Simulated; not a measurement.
# Er2N2, a composed functional +U: a self-consistent calculation at fixed positions

Program: an electronic-structure code (development build), plane waves with its own PAW datasets. The cell is a known structure type with other elements put in, at an estimated volume. It was generated, and needn't be a real material.

## Input

Lengths are in Å, energies in eV and positions fractional. Keys for the starting density, mixing and convergence are left out.

```yaml
crystal:
  lattice:
    - [2.415837, 4.831674, 2.415837]
    - [2.415837, 0.0, 2.415837]
    - [-2.415837, 0.0, 2.415837]
  atoms:
    - { symbol: Er, position: [0.0, 0.0, 0.0], spin: 3.0 }
    - { symbol: Er, position: [0.5, 0.0, 0.5], spin: 3.0 }
    - { symbol: "N", position: [0.0, 0.5, 0.5], spin: 0.0 }
    - { symbol: "N", position: [0.5, 0.5, 0.0], spin: 0.0 }
kpoints:
  mp_grid: { grid: [4, 6, 5], shift: [0.5, 0.0, 0.5] }
magnetization:
  spin_polarized: true
scf:
  occupations: { method: fermi_dirac, width: 0.0692 }
hamiltonian:
  pseudopotentials: { kind: paw }
  xc: { exchange: r2scan, correlation: pbe }
  hubbard:
    projectors: all-electron-ortho-atomic
    sites: [{ species: Er, l: f, u_eff: 4.16 }]
basis:
  ecutwfc: 500
```

## Result

- Free energy: -24973.2179 eV per cell, -6243.3045 eV per atom (its zero depends on the PAW datasets)
- Energy extrapolated to zero smearing: -24973.2179 eV per cell
- Valence electrons: 54
- k-points at the start of the run: 60 (the crystal's symmetry wasn't imposed)
- Spin: collinear
- Total spin moment of the cell: about 6.0 μB

Electrons near each atom are the smooth valence density's integral over a sphere (radii in Å: Er 1.40, N 1.02). The spheres may overlap, only waves up to 11 Å⁻¹ are summed, and the values aren't ionic charges. The spin moments are the program's own, from other spheres that don't overlap.

| Atom | Electrons | Spin moment, μB |
|---|---|---|
| Er 1 | 19.98 | 3.00 |
| Er 2 | 19.98 | 3.00 |
| N 3 | 4.92 | -0.05 |
| N 4 | 4.92 | -0.05 |

Long-wave Fourier components of the smooth valence density, as its integral over the cell times exp(-iG·r), in electrons:

| h k l | d, Å | Re | Im |
|---|---|---|---|
| 0 1 0 | 2.790 | 20.7 | 0.00 |
| 1 0 1 | 2.790 | 20.7 | 0.00 |
| 1 0 -1 | 2.790 | 20.7 | 0.00 |
| 2 1 0 | 2.790 | 20.7 | 0.00 |
| 1 1 1 | 2.416 | 30.2 | 0.00 |
| 1 1 -1 | 2.416 | 30.2 | 0.00 |
| 2 0 0 | 2.416 | 30.2 | 0.00 |
| 0 0 2 | 1.708 | 19.2 | 0.00 |
| 1 -1 1 | 1.708 | 19.2 | 0.00 |
| 1 -1 -1 | 1.708 | 19.2 | 0.00 |
| 2 2 0 | 1.708 | 19.2 | 0.00 |
| 3 1 1 | 1.708 | 19.2 | 0.00 |
| 3 1 -1 | 1.708 | 19.2 | 0.00 |
| 0 1 2 | 1.457 | 10.7 | 0.00 |

This state isn't known to be the ground state. An open f shell has many self-consistent states, and a run often ends in a higher one.
